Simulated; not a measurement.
# KAg2PS4, a composed functional: a self-consistent calculation at fixed positions

Program: an electronic-structure code (development build), plane waves with its own PAW datasets. The cell is strained, with displaced atoms. It was generated, and needn't be a real material.

## Input

Lengths are in Å, energies in eV and positions fractional. Keys for the starting density, mixing and convergence are left out.

```yaml
crystal:
  lattice:
    - [-3.435901, 3.3927, 4.208107]
    - [3.255902, -3.326902, 4.00811]
    - [3.312437, 3.203438, -4.154569]
  atoms:
    - { symbol: K, position: [0.502959, 0.481699, 0.953904] }
    - { symbol: Ag, position: [0.736551, 0.248485, 0.484062] }
    - { symbol: Ag, position: [0.283706, 0.746577, 0.527107] }
    - { symbol: P, position: [0.016083, 0.032365, 0.017987] }
    - { symbol: S, position: [0.299341, 0.324229, 0.31586] }
    - { symbol: S, position: [0.67968, 0.042923, 0.99029] }
    - { symbol: S, position: [0.946759, 0.944747, 0.621355] }
    - { symbol: S, position: [0.047517, 0.666979, 0.96592] }
kpoints:
  mp_grid: { grid: [4, 4, 4], shift: [0.5, 0.0, 0.0] }
magnetization:
  spin_polarized: false
scf:
  occupations: { method: gaussian, width: 0.0619 }
  lower_state_search: "off"
hamiltonian:
  pseudopotentials: { kind: paw }
  xc: { exchange: r2scan, correlation: pbesol }
basis:
  ecutwfc: 500
```

## Result

- Free energy: -21170.1038 eV per cell, -2646.2630 eV per atom (its zero depends on the PAW datasets)
- Energy extrapolated to zero smearing: -21170.1038 eV per cell
- Valence electrons: 76
- k-points at the start of the run: 32
- Spin: not polarised

Electrons near each atom are the smooth valence density's integral over a sphere (radii in Å: K 1.40, Ag 1.40, P 1.39, S 1.32). The spheres may overlap, only waves up to 11 Å⁻¹ are summed, and the values aren't ionic charges.

| Atom | Electrons |
|---|---|
| K 1 | 7.84 |
| Ag 2 | 18.02 |
| Ag 3 | 18.09 |
| P 4 | 5.87 |
| S 5 | 5.97 |
| S 6 | 5.57 |
| S 7 | 5.48 |
| S 8 | 5.42 |

Long-wave Fourier components of the smooth valence density, as the integral over the cell of the density times exp(-iG·r), in electrons:

| h k l | d, Å | Re | Im |
|---|---|---|---|
| 1 0 -1 | 5.238 | 1.82 | 0.49 |
| 1 0 0 | 5.178 | -3.09 | 0.09 |
| 0 1 -1 | 5.103 | 6.36 | -0.31 |
| 0 1 0 | 5.019 | 0.41 | -1.19 |
| 1 -1 0 | 4.738 | -18.9 | 2.83 |
| 0 0 1 | 4.566 | -18.1 | 2.91 |
| 1 1 -1 | 4.105 | -23.5 | -1.11 |
| 1 -1 1 | 3.296 | 26.2 | -3.27 |
| 1 -1 -1 | 3.280 | 25.4 | -1.70 |
| 2 0 -1 | 3.170 | 31.6 | -14.2 |
| 1 1 -2 | 3.084 | 33.4 | 5.88 |
| 0 2 -1 | 3.040 | 30.6 | -7.73 |
| 1 1 0 | 3.023 | 30.8 | 7.42 |
| 2 -1 -1 | 2.845 | -9.18 | -1.67 |

This state isn't known to be the ground state.
